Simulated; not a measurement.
# Rb4Pb2Cd2, r2SCAN: a self-consistent calculation at fixed positions

Program: an electronic-structure code (development build), plane waves with its own PAW datasets. The cell is a known structure type with other elements put in, then strained and with its atoms displaced. It was generated, and needn't be a real material.

## Input

Lengths are in Å, energies in eV and positions fractional. Keys for the starting density, mixing and convergence are left out.

```yaml
crystal:
  lattice:
    - [-7.051212, 0.140966, -0.018831]
    - [0.109854, -4.420566, 5.544684]
    - [-0.077911, 4.563356, 5.656804]
  atoms:
    - { symbol: Rb, position: [0.731862, 0.314286, 0.016448] }
    - { symbol: Rb, position: [0.260129, 0.019295, 0.314227] }
    - { symbol: Rb, position: [0.745563, 0.969943, 0.669273] }
    - { symbol: Rb, position: [0.262481, 0.696566, 0.963255] }
    - { symbol: Pb, position: [0.764401, 0.78186, 0.224064] }
    - { symbol: Pb, position: [0.258499, 0.22568, 0.777998] }
    - { symbol: Cd, position: [0.985212, 0.482134, 0.500793] }
    - { symbol: Cd, position: [0.501887, 0.500893, 0.49607] }
kpoints:
  mp_grid: { grid: [3, 3, 3], shift: [0.5, 0.5, 0.0] }
magnetization:
  spin_polarized: false
scf:
  occupations: { method: fermi_dirac }
  lower_state_search: "off"
hamiltonian:
  pseudopotentials: { kind: paw }
  xc: r2scan
basis:
  ecutwfc: 500
```

## Result

- Free energy: -53491.7674 eV per cell, -6686.4709 eV per atom (its zero depends on the PAW datasets)
- Energy extrapolated to zero smearing: -53491.7530 eV per cell
- Valence electrons: 104
- k-points at the start of the run: 14
- Spin: not polarised

Electrons near each atom are the smooth valence density's integral over a sphere (radii in Å: Rb 1.40, Pb 1.40, Cd 1.40). The spheres may overlap, only waves up to 11 Å⁻¹ are summed, and the values aren't ionic charges.

| Atom | Electrons |
|---|---|
| Rb 1 | 7.46 |
| Rb 2 | 7.45 |
| Rb 3 | 7.46 |
| Rb 4 | 7.46 |
| Pb 5 | 12.04 |
| Pb 6 | 12.04 |
| Cd 7 | 18.62 |
| Cd 8 | 18.65 |

Long-wave Fourier components of the smooth valence density, as its integral over the cell times exp(-iG·r), in electrons:

| h k l | d, Å | Re | Im |
|---|---|---|---|
| 0 0 1 | 7.092 | -24.5 | 0.21 |
| 1 0 0 | 7.047 | -1.73 | 1.87 |
| 0 1 0 | 6.919 | -23.0 | -1.38 |
| 0 1 1 | 5.599 | 43.5 | 0.66 |
| 1 0 1 | 5.071 | 11.7 | -3.32 |
| 1 -1 0 | 5.027 | 11.9 | -1.49 |
| 1 0 -1 | 4.929 | -13.2 | -1.54 |
| 1 1 0 | 4.852 | -11.3 | -1.97 |
| 0 1 -1 | 4.488 | 7.00 | 2.08 |
| 1 -1 -1 | 4.397 | 0.65 | -0.66 |
| 1 1 1 | 4.370 | 1.53 | 2.94 |
| 1 -1 1 | 3.858 | -14.4 | -2.19 |
| 1 1 -1 | 3.717 | 13.8 | 3.20 |
| 0 0 2 | 3.546 | 16.5 | 1.36 |

This state isn't known to be the ground state.
